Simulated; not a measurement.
# Os2LuSi2, HSE06: a self-consistent calculation at fixed positions

Program: an electronic-structure code (development build), plane waves with its own PAW datasets. The cell is strained, with displaced atoms. It was generated, and needn't be a real material.

## Input

Lengths are in Å, energies in eV and positions fractional. Keys for the starting density, mixing and convergence are left out.

```yaml
crystal:
  lattice:
    - [-0.000593, 4.236405, -0.064798]
    - [4.221577, -0.000593, -0.006243]
    - [2.117745, 2.193196, -4.95261]
  atoms:
    - { symbol: Os, position: [0.727523, 0.219306, 0.512613], spin: 2.0 }
    - { symbol: Os, position: [0.310536, 0.754663, 0.520654], spin: 2.0 }
    - { symbol: Lu, position: [0.981125, 0.007651, 0.01236], spin: 0.0 }
    - { symbol: Si, position: [0.425, 0.343896, 0.257273], spin: 0.0 }
    - { symbol: Si, position: [0.655376, 0.684768, 0.728274], spin: 0.0 }
kpoints:
  mp_grid: { grid: [3, 3, 2], shift: [0, 0, 0] }
magnetization:
  spin_polarized: true
scf:
  occupations: { method: fermi_dirac }
hamiltonian:
  pseudopotentials: { kind: paw }
  xc: hse06
basis:
  ecutwfc: 420
```

## Result

The hybrid ran on the mesh above. Its free energy and density were then corrected to a 5×5×4 mesh, by adding the change that a PBE run showed between the two meshes.

- Free energy: -38778.1137 eV per cell, -7755.6227 eV per atom (its zero depends on the PAW datasets)
- Valence electrons: 65
- k-points at the start of the run: 10
- Spin: collinear, with every site's spin moment under 0.01 μB

Electrons near each atom are the smooth valence density's integral over a sphere (radii in Å: Os 1.40, Lu 1.40, Si 1.40). The spheres may overlap, only waves up to 11 Å⁻¹ are summed, and the values aren't ionic charges.

| Atom | Electrons |
|---|---|
| Os 1 | 15.30 |
| Os 2 | 15.22 |
| Lu 3 | 22.72 |
| Si 4 | 3.96 |
| Si 5 | 4.50 |

Long-wave Fourier components of the smooth valence density, as its integral over the cell times exp(-iG·r), in electrons:

| h k l | d, Å | Re | Im |
|---|---|---|---|
| 0 0 1 | 4.915 | -4.98 | 1.04 |
| 1 0 1 | 3.933 | 23.7 | -0.17 |
| 0 1 1 | 3.883 | 13.0 | -2.24 |
| 0 1 0 | 3.875 | 20.2 | -0.57 |
| 1 0 0 | 3.847 | 10.7 | 3.73 |
| 1 -1 0 | 2.990 | 1.16 | 6.19 |
| 1 1 1 | 2.989 | 2.55 | 1.60 |
| 1 0 2 | 2.631 | 12.4 | 0.80 |
| 0 1 2 | 2.592 | 18.6 | -3.49 |
| 0 1 -1 | 2.585 | 15.4 | 0.03 |
| 1 1 2 | 2.581 | 29.0 | -4.67 |
| 1 -1 1 | 2.577 | 29.1 | -3.05 |
| 1 0 -1 | 2.554 | 19.5 | 2.69 |
| 1 -1 -1 | 2.533 | 29.9 | 2.17 |

This state isn't known to be the ground state.
